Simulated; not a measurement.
# Ba2O6MnGe, a composed functional: a self-consistent calculation at fixed positions

Program: an electronic-structure code (development build), plane waves with its own PAW datasets. The cell is a known structure type with other elements put in, then strained and with its atoms displaced. It was generated, and needn't be a real material.

## Input

Lengths are in Å, energies in eV and positions fractional. Keys for the starting density, mixing and convergence are left out.

```yaml
crystal:
  lattice:
    - [0.120671, 4.010234, 4.004194]
    - [4.180981, 0.023257, 4.101608]
    - [4.180115, 4.106783, 0.024122]
  atoms:
    - { symbol: Ba, position: [0.248205, 0.247856, 0.249371] }
    - { symbol: Ba, position: [0.744415, 0.758275, 0.759056] }
    - { symbol: O, position: [0.725528, 0.282681, 0.254376] }
    - { symbol: O, position: [0.258185, 0.765488, 0.251065] }
    - { symbol: O, position: [0.250998, 0.771565, 0.740202] }
    - { symbol: O, position: [0.763096, 0.232528, 0.76007] }
    - { symbol: O, position: [0.256888, 0.224251, 0.763085] }
    - { symbol: O, position: [0.72445, 0.767231, 0.273817] }
    - { symbol: Mn, position: [0.029017, 0.968065, 0.018719] }
    - { symbol: Ge, position: [0.495963, 0.496529, 0.504633] }
kpoints:
  mp_grid: { grid: [4, 4, 4], shift: [0.5, 0.0, 0.0] }
magnetization:
  spin_polarized: false
scf:
  occupations: { method: fermi_dirac }
  lower_state_search: "off"
hamiltonian:
  pseudopotentials: { kind: paw }
  xc: { exchange: { slater: 0.18, rpbe: 0.82 }, correlation: lyp }
basis:
  ecutwfc: 420
```

## Result

- Free energy: -23387.8789 eV per cell, -2338.7879 eV per atom (its zero depends on the PAW datasets)
- Energy extrapolated to zero smearing: -23387.7037 eV per cell
- Valence electrons: 85
- k-points at the start of the run: 32
- Spin: not polarised

Electrons near each atom are the smooth valence density's integral over a sphere (radii in Å: Ba 1.40, O 0.95, Mn 1.40, Ge 1.40). The spheres may overlap, only waves up to 11 Å⁻¹ are summed, and the values aren't ionic charges.

| Atom | Electrons |
|---|---|
| Ba 1 | 7.42 |
| Ba 2 | 7.42 |
| O 3 | 5.64 |
| O 4 | 5.68 |
| O 5 | 5.62 |
| O 6 | 5.59 |
| O 7 | 5.63 |
| O 8 | 5.62 |
| Mn 9 | 14.89 |
| Ge 10 | 13.34 |

Long-wave Fourier components of the smooth valence density, as its integral over the cell times exp(-iG·r), in electrons:

| h k l | d, Å | Re | Im |
|---|---|---|---|
| 1 1 1 | 4.761 | 0.39 | -1.35 |
| 0 1 0 | 4.727 | 3.37 | 2.24 |
| 0 0 1 | 4.725 | 0.75 | -1.09 |
| 1 0 0 | 4.577 | -1.16 | -2.55 |
| 0 1 1 | 4.117 | 22.3 | 1.81 |
| 1 0 1 | 4.045 | 21.8 | -2.11 |
| 1 1 0 | 4.039 | 22.3 | -1.84 |
| 1 1 2 | 2.929 | 16.8 | -2.17 |
| 1 2 1 | 2.928 | 17.3 | 2.61 |
| 0 1 -1 | 2.885 | 16.4 | 0.42 |
| 1 -1 0 | 2.844 | 16.0 | -4.66 |
| 1 0 -1 | 2.841 | 16.8 | -2.13 |
| 2 1 1 | 2.832 | 16.2 | -1.25 |
| 1 2 2 | 2.512 | 2.45 | -0.50 |

This state isn't known to be the ground state.
